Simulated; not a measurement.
# TiO5, a composed functional: a self-consistent calculation at fixed positions

Program: an electronic-structure code (development build), plane waves with its own PAW datasets. The system is an isolated atom, molecule or cluster in a periodic box.

## Input

Lengths are in Å, energies in eV and positions fractional. Keys for the starting density, mixing and convergence are left out.

```yaml
crystal:
  lattice:
    - [13.236901, 0.0, 0.0]
    - [0.0, 13.236901, 0.0]
    - [0.0, 0.0, 13.236901]
  atoms:
    - { symbol: Ti, position: [0.5, 0.5, 0.5], spin: 1 }
    - { symbol: O, position: [0.5, 0.5, 0.363865706] }
    - { symbol: O, position: [0.647369588, 0.5, 0.531282055] }
    - { symbol: O, position: [0.5, 0.352630412, 0.531282055] }
    - { symbol: O, position: [0.5, 0.647369588, 0.531282055] }
    - { symbol: O, position: [0.352630412, 0.5, 0.531282055] }
kpoints:
  mp_grid: { grid: [1, 1, 1], shift: [0.0, 0.0, 0.0] }
magnetization:
  spin_polarized: true
scf:
  occupations: { method: gaussian, width: 0.0201 }
hamiltonian:
  pseudopotentials: { kind: paw }
  xc:
    exchange: { pbe: { weight: 1.0, kappa: 0.783, mu: 0.1217 } }
    correlation: lda
basis:
  ecutwfc: 420
```

## Result

- Free energy: -5316.3711 eV per cell, -886.0618 eV per atom (its zero depends on the PAW datasets)
- Energy extrapolated to zero smearing: -5316.3711 eV per cell
- Valence electrons: 42
- k-points at the start of the run: 1
- Spin: collinear
- Total spin moment of the cell: about 6.0 μB

Electrons near each atom are the smooth valence density's integral over a sphere (radii in Å: Ti 1.40, O 0.95). The spheres may overlap, only waves up to 11 Å⁻¹ are summed, and the values aren't ionic charges. The spin moments are the program's own, from other spheres that don't overlap.

| Atom | Electrons | Spin moment, μB |
|---|---|---|
| Ti 1 | 11.82 | -0.24 |
| O 2 | 5.38 | 0.75 |
| O 3 | 5.24 | 1.19 |
| O 4 | 5.24 | 1.19 |
| O 5 | 5.24 | 1.19 |
| O 6 | 5.24 | 1.19 |

Long-wave Fourier components of the smooth valence density, as its integral over the cell times exp(-iG·r), in electrons:

| h k l | d, Å | Re | Im |
|---|---|---|---|
| 0 0 1 | 13.237 | -38.5 | 0.08 |
| 0 1 0 | 13.237 | -36.3 | 0.00 |
| 1 0 0 | 13.237 | -36.3 | 0.00 |
| 0 1 1 | 9.360 | 33.1 | 0.85 |
| 0 1 -1 | 9.360 | 33.1 | -0.85 |
| 1 0 1 | 9.360 | 33.1 | 0.85 |
| 1 0 -1 | 9.360 | 33.1 | -0.85 |
| 1 1 0 | 9.360 | 30.8 | 0.00 |
| 1 -1 0 | 9.360 | 30.8 | 0.00 |
| 1 1 1 | 7.642 | -27.8 | -1.74 |
| 1 1 -1 | 7.642 | -27.8 | 1.74 |
| 1 -1 1 | 7.642 | -27.8 | -1.74 |
| 1 -1 -1 | 7.642 | -27.8 | 1.74 |
| 0 0 2 | 6.619 | 30.3 | -3.00 |

This state isn't known to be the ground state.
